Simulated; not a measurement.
# Bi2Fe2O6, a composed functional: a self-consistent calculation at fixed positions

Program: an electronic-structure code (development build), plane waves with its own PAW datasets. The cell is strained, with displaced atoms. It was generated, and needn't be a real material.

## Input

Lengths are in Å, energies in eV and positions fractional. Keys for the starting density, mixing and convergence are left out.

```yaml
crystal:
  lattice:
    - [2.878285, 4.901459, 0.029785]
    - [-2.877843, 4.901203, -0.001394]
    - [0.025719, -3.253956, 4.631669]
  atoms:
    - { symbol: Bi, position: [0.000581, 0.004921, 0.999382] }
    - { symbol: Bi, position: [0.49661, 0.493946, 0.499017] }
    - { symbol: Fe, position: [0.217996, 0.208007, 0.657526] }
    - { symbol: Fe, position: [0.70738, 0.725525, 0.166694] }
    - { symbol: O, position: [0.38463, 0.529845, 0.846939] }
    - { symbol: O, position: [0.928922, 0.402517, 0.852062] }
    - { symbol: O, position: [0.52087, 0.9357, 0.849322] }
    - { symbol: O, position: [0.441602, 0.025365, 0.364378] }
    - { symbol: O, position: [0.037099, 0.887842, 0.352884] }
    - { symbol: O, position: [0.904585, 0.441856, 0.366348] }
kpoints:
  mp_grid: { grid: [2, 2, 2], shift: [0, 0, 0] }
magnetization:
  spin_polarized: false
scf:
  occupations: { method: fermi_dirac }
hamiltonian:
  pseudopotentials: { kind: paw }
  xc: { exchange: pbe, correlation: pbe, exx: { coeff: 0.15 } }
basis:
  ecutwfc: 420
```

## Result

The hybrid ran on the mesh above. Its free energy and density were then corrected to a 4×4×4 mesh, by adding the change that a PBE run showed between the two meshes.

- Free energy: -37150.1612 eV per cell, -3715.0161 eV per atom (its zero depends on the PAW datasets)
- Valence electrons: 98
- k-points at the start of the run: 8
- Spin: not polarised

Electrons near each atom are the smooth valence density's integral over a sphere (radii in Å: Bi 1.40, Fe 1.40, O 0.95). The spheres may overlap, only waves up to 11 Å⁻¹ are summed, and the values aren't ionic charges.

| Atom | Electrons |
|---|---|
| Bi 1 | 12.53 |
| Bi 2 | 12.58 |
| Fe 3 | 15.91 |
| Fe 4 | 15.81 |
| O 5 | 5.62 |
| O 6 | 5.61 |
| O 7 | 5.62 |
| O 8 | 5.63 |
| O 9 | 5.61 |
| O 10 | 5.61 |

Long-wave Fourier components of the smooth valence density, as its integral over the cell times exp(-iG·r), in electrons:

| h k l | d, Å | Re | Im |
|---|---|---|---|
| 1 0 0 | 4.694 | -0.73 | -1.16 |
| 0 1 0 | 4.665 | 1.08 | 0.30 |
| 0 0 1 | 4.641 | -1.60 | 0.30 |
| 1 1 -1 | 4.615 | 0.35 | -0.77 |
| 0 1 -1 | 4.054 | -10.1 | 15.4 |
| 1 1 0 | 4.019 | -9.78 | -17.0 |
| 1 0 -1 | 4.018 | -9.92 | 15.0 |
| 1 -1 0 | 2.878 | 26.1 | 0.32 |
| 1 0 1 | 2.867 | 26.4 | 9.62 |
| 2 1 -1 | 2.842 | 27.5 | 3.03 |
| 1 2 -1 | 2.841 | 27.0 | 2.69 |
| 0 1 1 | 2.841 | 26.7 | 9.06 |
| 1 1 -2 | 2.830 | 27.2 | -7.43 |
| 1 -1 1 | 2.458 | -7.75 | 7.52 |

This state isn't known to be the ground state.
